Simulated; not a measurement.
# Rh5Sr2B4, a composed functional: a self-consistent calculation at fixed positions

Program: an electronic-structure code (development build), plane waves with its own PAW datasets. The cell is a slab in vacuum. It was generated, and needn't be a real material.

## Input

Lengths are in Å, energies in eV and positions fractional. Keys for the starting density, mixing and convergence are left out.

```yaml
crystal:
  lattice:
    - [5.736271, 0.0, 0.0]
    - [0.025849, -7.833446, 0.0]
    - [0.0, 0.0, 13.440523]
  atoms:
    - { symbol: Rh, position: [0.164173, 0.572641, 0.048469] }
    - { symbol: Rh, position: [0.654411, 0.580258, 0.049891] }
    - { symbol: Rh, position: [0.653558, 0.304146, 0.196391] }
    - { symbol: Rh, position: [0.154589, 0.297309, 0.196503] }
    - { symbol: Rh, position: [0.413491, 0.072242, 0.049378] }
    - { symbol: Sr, position: [0.906308, 0.916277, 0.138669] }
    - { symbol: Sr, position: [0.401308, 0.672525, 0.262995] }
    - { symbol: B, position: [0.408377, 0.788218, 0.030822] }
    - { symbol: B, position: [0.409667, 0.072591, 0.219573] }
    - { symbol: B, position: [0.409715, 0.362066, 0.075076] }
    - { symbol: B, position: [0.906996, 0.510111, 0.172904] }
kpoints:
  mp_grid: { grid: [3, 3, 1], shift: [0.0, 0.5, 0.0] }
magnetization:
  spin_polarized: false
scf:
  occupations: { method: fermi_dirac, width: 0.0986 }
  lower_state_search: "off"
hamiltonian:
  pseudopotentials: { kind: paw }
  xc: { exchange: { b88: 0.19, slater: 0.81 }, correlation: pbe }
basis:
  ecutwfc: 420
```

## Result

- Free energy: -38766.8222 eV per cell, -3524.2566 eV per atom (its zero depends on the PAW datasets)
- Energy extrapolated to zero smearing: -38766.6950 eV per cell
- Valence electrons: 117
- k-points at the start of the run: 5
- Spin: not polarised

Electrons near each atom are the smooth valence density's integral over a sphere (radii in Å: Rh 1.40, Sr 1.40, B 1.15). The spheres may overlap, only waves up to 11 Å⁻¹ are summed, and the values aren't ionic charges.

| Atom | Electrons |
|---|---|
| Rh 1 | 16.17 |
| Rh 2 | 16.19 |
| Rh 3 | 16.16 |
| Rh 4 | 16.13 |
| Rh 5 | 16.07 |
| Sr 6 | 7.98 |
| Sr 7 | 7.97 |
| B 8 | 2.48 |
| B 9 | 2.34 |
| B 10 | 2.67 |
| B 11 | 2.57 |

Long-wave Fourier components of the smooth valence density, as its integral over the cell times exp(-iG·r), in electrons:

| h k l | d, Å | Re | Im |
|---|---|---|---|
| 0 0 1 | 13.441 | 71.2 | -70.4 |
| 0 1 0 | 7.833 | -21.6 | -11.2 |
| 0 1 1 | 6.768 | -29.4 | 12.6 |
| 0 1 -1 | 6.768 | 3.75 | -11.9 |
| 0 0 2 | 6.720 | 3.98 | -59.1 |
| 1 0 0 | 5.736 | -17.4 | -10.9 |
| 1 0 1 | 5.276 | -15.7 | 0.24 |
| 1 0 -1 | 5.276 | -6.84 | -13.6 |
| 0 1 2 | 5.101 | -12.7 | 30.2 |
| 0 1 -2 | 5.101 | 9.12 | 13.6 |
| 1 1 0 | 4.635 | -7.39 | 0.07 |
| 1 -1 0 | 4.621 | -2.71 | -5.82 |
| 0 0 3 | 4.480 | -4.24 | -16.5 |
| 1 1 1 | 4.382 | -11.3 | 1.32 |

This state isn't known to be the ground state.
